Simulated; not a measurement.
# HfSnNi, PBE: a self-consistent calculation at fixed positions

Program: an electronic-structure code (development build), plane waves with its own PAW datasets. The cell is strained, with displaced atoms. It was generated, and needn't be a real material.

## Input

Lengths are in Å, energies in eV and positions fractional. Keys for the starting density, mixing and convergence are left out.

```yaml
crystal:
  lattice:
    - [-0.017293, 3.042979, 3.197283]
    - [3.001378, 0.078731, 3.101259]
    - [3.033813, 2.97939, 0.046295]
  atoms:
    - { symbol: Hf, position: [0.258371, 0.238126, 0.243834] }
    - { symbol: Sn, position: [0.010188, 0.994967, 0.99912] }
    - { symbol: Ni, position: [0.504036, 0.499877, 0.491614] }
kpoints:
  mp_grid: { grid: [5, 5, 5], shift: [0.5, 0.0, 0.5] }
magnetization:
  spin_polarized: false
scf:
  occupations: { method: gaussian, width: 0.0211 }
  lower_state_search: "off"
hamiltonian:
  pseudopotentials: { kind: paw }
  xc: pbe
basis:
  ecutwfc: 420
```

## Result

- Free energy: -27583.9165 eV per cell, -9194.6388 eV per atom (its zero depends on the PAW datasets)
- Energy extrapolated to zero smearing: -27583.9161 eV per cell
- Valence electrons: 58
- k-points at the start of the run: 63
- Spin: not polarised

Electrons near each atom are the smooth valence density's integral over a sphere (radii in Å: Hf 1.40, Sn 1.40, Ni 1.38). The spheres may overlap, only waves up to 11 Å⁻¹ are summed, and the values aren't ionic charges.

| Atom | Electrons |
|---|---|
| Hf 1 | 24.40 |
| Sn 2 | 12.70 |
| Ni 3 | 17.71 |

Long-wave Fourier components of the smooth valence density, as the integral over the cell of the density times exp(-iG·r), in electrons:

| h k l | d, Å | Re | Im |
|---|---|---|---|
| 1 0 0 | 3.576 | -6.34 | -19.5 |
| 1 1 1 | 3.551 | -6.49 | 18.5 |
| 0 0 1 | 3.479 | -4.60 | -19.7 |
| 0 1 0 | 3.430 | -3.97 | -18.5 |
| 1 1 0 | 3.123 | 4.45 | -1.02 |
| 0 1 1 | 3.026 | 4.46 | -0.95 |
| 1 0 1 | 2.969 | 4.31 | 0.14 |
| 2 1 1 | 2.204 | 30.7 | -0.40 |
| 1 0 -1 | 2.191 | 30.4 | -2.51 |
| 1 2 1 | 2.156 | 29.9 | 2.12 |
| 1 1 2 | 2.125 | 29.5 | 2.06 |
| 1 -1 0 | 2.114 | 29.3 | -2.45 |
| 0 1 -1 | 2.103 | 29.3 | 0.04 |
| 2 1 0 | 1.902 | -4.84 | 11.4 |

This state isn't known to be the ground state. Spin polarisation was switched off, and a magnetic state may lie much lower.
